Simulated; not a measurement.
# Nb4O5FK, PBE: a self-consistent calculation at fixed positions

Program: an electronic-structure code (development build), plane waves with its own PAW datasets. The cell is strained, with displaced atoms. It was generated, and needn't be a real material.

## Input

Lengths are in Å, energies in eV and positions fractional. Keys for the starting density, mixing and convergence are left out.

```yaml
crystal:
  lattice:
    - [4.266, -0.029808, -0.03002]
    - [-0.029808, 4.306901, 0.008253]
    - [-0.060524, 0.016639, 8.423925]
  atoms:
    - { symbol: Nb, position: [0.508432, 0.01176, 0.998482] }
    - { symbol: Nb, position: [0.9968, 0.470125, 0.999778] }
    - { symbol: O, position: [0.997747, 0.988318, 0.999667] }
    - { symbol: Nb, position: [0.510341, 0.517803, 0.238335] }
    - { symbol: Nb, position: [0.497889, 0.465171, 0.749247] }
    - { symbol: F, position: [0.522208, 0.501379, 0.500198] }
    - { symbol: O, position: [0.040017, 0.477769, 0.253414] }
    - { symbol: O, position: [0.489179, 0.019227, 0.247242] }
    - { symbol: O, position: [0.020277, 0.503578, 0.746976] }
    - { symbol: O, position: [0.471141, 0.011924, 0.734451] }
    - { symbol: K, position: [0.966563, 0.969404, 0.50289] }
kpoints:
  mp_grid: { grid: [4, 4, 2], shift: [0.5, 0.0, 0.0] }
magnetization:
  spin_polarized: false
scf:
  occupations: { method: fermi_dirac }
  lower_state_search: "off"
hamiltonian:
  pseudopotentials: { kind: paw }
  xc: pbe
basis:
  ecutwfc: 420
```

## Result

- Free energy: -23401.9684 eV per cell, -2127.4517 eV per atom (its zero depends on the PAW datasets)
- Energy extrapolated to zero smearing: -23401.9207 eV per cell
- Valence electrons: 98
- k-points at the start of the run: 16
- Spin: not polarised

Electrons near each atom are the smooth valence density's integral over a sphere (radii in Å: Nb 1.40, O 0.95, F 0.96, K 1.40). The spheres may overlap, only waves up to 11 Å⁻¹ are summed, and the values aren't ionic charges.

| Atom | Electrons |
|---|---|
| Nb 1 | 11.57 |
| Nb 2 | 11.58 |
| O 3 | 5.75 |
| Nb 4 | 11.44 |
| Nb 5 | 11.54 |
| F 6 | 6.74 |
| O 7 | 5.69 |
| O 8 | 5.69 |
| O 9 | 5.70 |
| O 10 | 5.69 |
| K 11 | 7.84 |

Long-wave Fourier components of the smooth valence density, as the integral over the cell of the density times exp(-iG·r), in electrons:

| h k l | d, Å | Re | Im |
|---|---|---|---|
| 0 0 1 | 8.423 | 14.6 | 0.29 |
| 0 1 0 | 4.307 | -12.6 | -3.39 |
| 1 0 0 | 4.265 | -13.0 | 0.15 |
| 0 0 2 | 4.212 | -2.51 | -2.60 |
| 0 1 1 | 3.840 | 5.74 | -2.75 |
| 0 1 -1 | 3.829 | 2.32 | -3.25 |
| 1 0 -1 | 3.827 | 3.73 | -1.43 |
| 1 0 1 | 3.784 | 4.85 | -0.96 |
| 1 -1 0 | 3.052 | -2.34 | -0.82 |
| 1 0 -2 | 3.018 | 17.1 | 3.09 |
| 0 1 2 | 3.017 | 17.1 | 1.62 |
| 1 1 0 | 3.010 | -3.23 | 2.37 |
| 0 1 -2 | 3.006 | 16.7 | 1.72 |
| 1 0 2 | 2.976 | 16.7 | 6.67 |

This state isn't known to be the ground state.
